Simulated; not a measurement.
# P7Nd, r2SCAN: a self-consistent calculation at fixed positions

Program: an electronic-structure code (development build), plane waves with its own PAW datasets. The cell is a stack of two films. It was generated, and needn't be a real material.

## Input

Lengths are in Å, energies in eV and positions fractional. Keys for the starting density, mixing and convergence are left out.

```yaml
crystal:
  lattice:
    - [3.792313, 0.003702, 0.005039]
    - [0.004396, 4.503267, 0.008263]
    - [0.011491, 0.015869, 8.647075]
  atoms:
    - { symbol: P, position: [0.773713, 0.701936, 0.088757] }
    - { symbol: P, position: [0.168111, 0.150622, 0.301086] }
    - { symbol: P, position: [0.724777, 0.671465, 0.498715] }
    - { symbol: P, position: [0.173707, 0.952846, 0.122591] }
    - { symbol: P, position: [0.738249, 0.422951, 0.285104] }
    - { symbol: P, position: [0.239964, 0.895909, 0.480024] }
    - { symbol: Nd, position: [0.067034, 0.801648, 0.77973] }
    - { symbol: P, position: [0.485282, 0.309581, 0.783289] }
kpoints:
  mp_grid: { grid: [5, 4, 2], shift: [0.5, 0.0, 0.0] }
magnetization:
  spin_polarized: false
scf:
  occupations: { method: fermi_dirac }
  lower_state_search: standard
hamiltonian:
  pseudopotentials: { kind: paw }
  xc: r2scan
basis:
  ecutwfc: 500
```

## Result

- Free energy: -12653.1040 eV per cell, -1581.6380 eV per atom (its zero depends on the PAW datasets)
- Energy extrapolated to zero smearing: -12652.9108 eV per cell
- Valence electrons: 49
- k-points at the start of the run: 22
- Spin: not polarised

Electrons near each atom are the smooth valence density's integral over a sphere (radii in Å: P 1.39, Nd 1.40). The spheres may overlap, only waves up to 11 Å⁻¹ are summed, and the values aren't ionic charges.

| Atom | Electrons |
|---|---|
| P 1 | 5.15 |
| P 2 | 5.98 |
| P 3 | 5.05 |
| P 4 | 5.66 |
| P 5 | 5.21 |
| P 6 | 5.40 |
| Nd 7 | 11.62 |
| P 8 | 4.36 |

Long-wave Fourier components of the smooth valence density, as its integral over the cell times exp(-iG·r), in electrons:

| h k l | d, Å | Re | Im |
|---|---|---|---|
| 0 0 1 | 8.647 | -0.93 | 2.30 |
| 0 1 0 | 4.503 | 4.10 | 10.6 |
| 0 0 2 | 4.324 | -9.30 | 2.70 |
| 0 1 1 | 4.000 | -6.01 | 1.43 |
| 0 1 -1 | 3.988 | 7.25 | -0.16 |
| 1 0 0 | 3.792 | 7.56 | -3.23 |
| 1 0 1 | 3.476 | 4.97 | 2.67 |
| 1 0 -1 | 3.470 | -1.35 | -2.65 |
| 0 1 2 | 3.124 | 1.20 | 0.66 |
| 0 1 -2 | 3.113 | -1.99 | 1.85 |
| 1 1 0 | 2.904 | 4.17 | -0.40 |
| 1 -1 0 | 2.898 | 3.57 | -13.6 |
| 0 0 3 | 2.882 | -6.28 | -7.79 |
| 1 0 2 | 2.855 | -2.86 | 3.62 |

This state isn't known to be the ground state.
